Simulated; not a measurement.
# Fe4Cl4Mg4, r2SCAN: a self-consistent calculation at fixed positions

Program: an electronic-structure code (development build), plane waves with its own PAW datasets. The cell is a known structure type with other elements put in, at an estimated volume. It was generated, and needn't be a real material.

## Input

Lengths are in Å, energies in eV and positions fractional. Keys for the starting density, mixing and convergence are left out.

```yaml
crystal:
  lattice:
    - [-4.839982, 0.0, 3.267369]
    - [0.0, -5.750977, 0.0]
    - [4.839982, 0.0, 3.267369]
  atoms:
    - { symbol: Fe, position: [0.275, 0.0, 0.275] }
    - { symbol: Fe, position: [0.725, 0.0, 0.725] }
    - { symbol: Fe, position: [0.725, 0.5, 0.225] }
    - { symbol: Fe, position: [0.275, 0.5, 0.775] }
    - { symbol: Cl, position: [0.853, 0.872, 0.147] }
    - { symbol: Cl, position: [0.147, 0.128, 0.853] }
    - { symbol: Cl, position: [0.147, 0.372, 0.353] }
    - { symbol: Cl, position: [0.853, 0.628, 0.647] }
    - { symbol: Mg, position: [0.333, 0.868, 0.667] }
    - { symbol: Mg, position: [0.667, 0.132, 0.333] }
    - { symbol: Mg, position: [0.667, 0.368, 0.833] }
    - { symbol: Mg, position: [0.333, 0.632, 0.167] }
kpoints:
  mp_grid: { grid: [4, 3, 4], shift: [0.0, 0.0, 0.0] }
magnetization:
  spin_polarized: false
scf:
  occupations: { method: tetrahedron }
  lower_state_search: "off"
hamiltonian:
  pseudopotentials: { kind: paw }
  xc: r2scan
basis:
  ecutwfc: 500
```

## Result

- Free energy: -29973.9559 eV per cell, -2497.8297 eV per atom (its zero depends on the PAW datasets)
- Valence electrons: 132
- k-points at the start of the run: 20
- Spin: not polarised

Electrons near each atom are the smooth valence density's integral over a sphere (radii in Å: Fe 1.40, Cl 1.28, Mg 1.40). The spheres may overlap, only waves up to 11 Å⁻¹ are summed, and the values aren't ionic charges.

| Atom | Electrons |
|---|---|
| Fe 1 | 15.87 |
| Fe 2 | 15.87 |
| Fe 3 | 15.87 |
| Fe 4 | 15.87 |
| Cl 5 | 6.39 |
| Cl 6 | 6.39 |
| Cl 7 | 6.39 |
| Cl 8 | 6.39 |
| Mg 9 | 9.51 |
| Mg 10 | 9.51 |
| Mg 11 | 9.51 |
| Mg 12 | 9.51 |

Long-wave Fourier components of the smooth valence density, as its integral over the cell times exp(-iG·r), in electrons:

| h k l | d, Å | Re | Im |
|---|---|---|---|
| 1 0 0 | 5.416 | -13.2 | 0.00 |
| 0 1 1 | 3.943 | -11.4 | 0.00 |
| 0 1 -1 | 3.943 | -11.4 | 0.00 |
| 1 1 0 | 3.943 | 9.85 | 0.00 |
| 1 -1 0 | 3.943 | -9.85 | 0.00 |
| 1 1 -1 | 3.703 | 37.4 | 0.00 |
| 1 -1 -1 | 3.703 | 37.4 | 0.00 |
| 1 0 -2 | 2.893 | 8.31 | 0.00 |
| 0 2 0 | 2.876 | 41.9 | 0.00 |
| 1 1 1 | 2.841 | -14.6 | 0.00 |
| 1 -1 1 | 2.841 | -14.6 | 0.00 |
| 0 0 2 | 2.708 | -57.9 | 0.00 |
| 2 0 0 | 2.708 | -58.0 | 0.00 |
| 1 1 -2 | 2.585 | -3.02 | 0.00 |

This state isn't known to be the ground state.
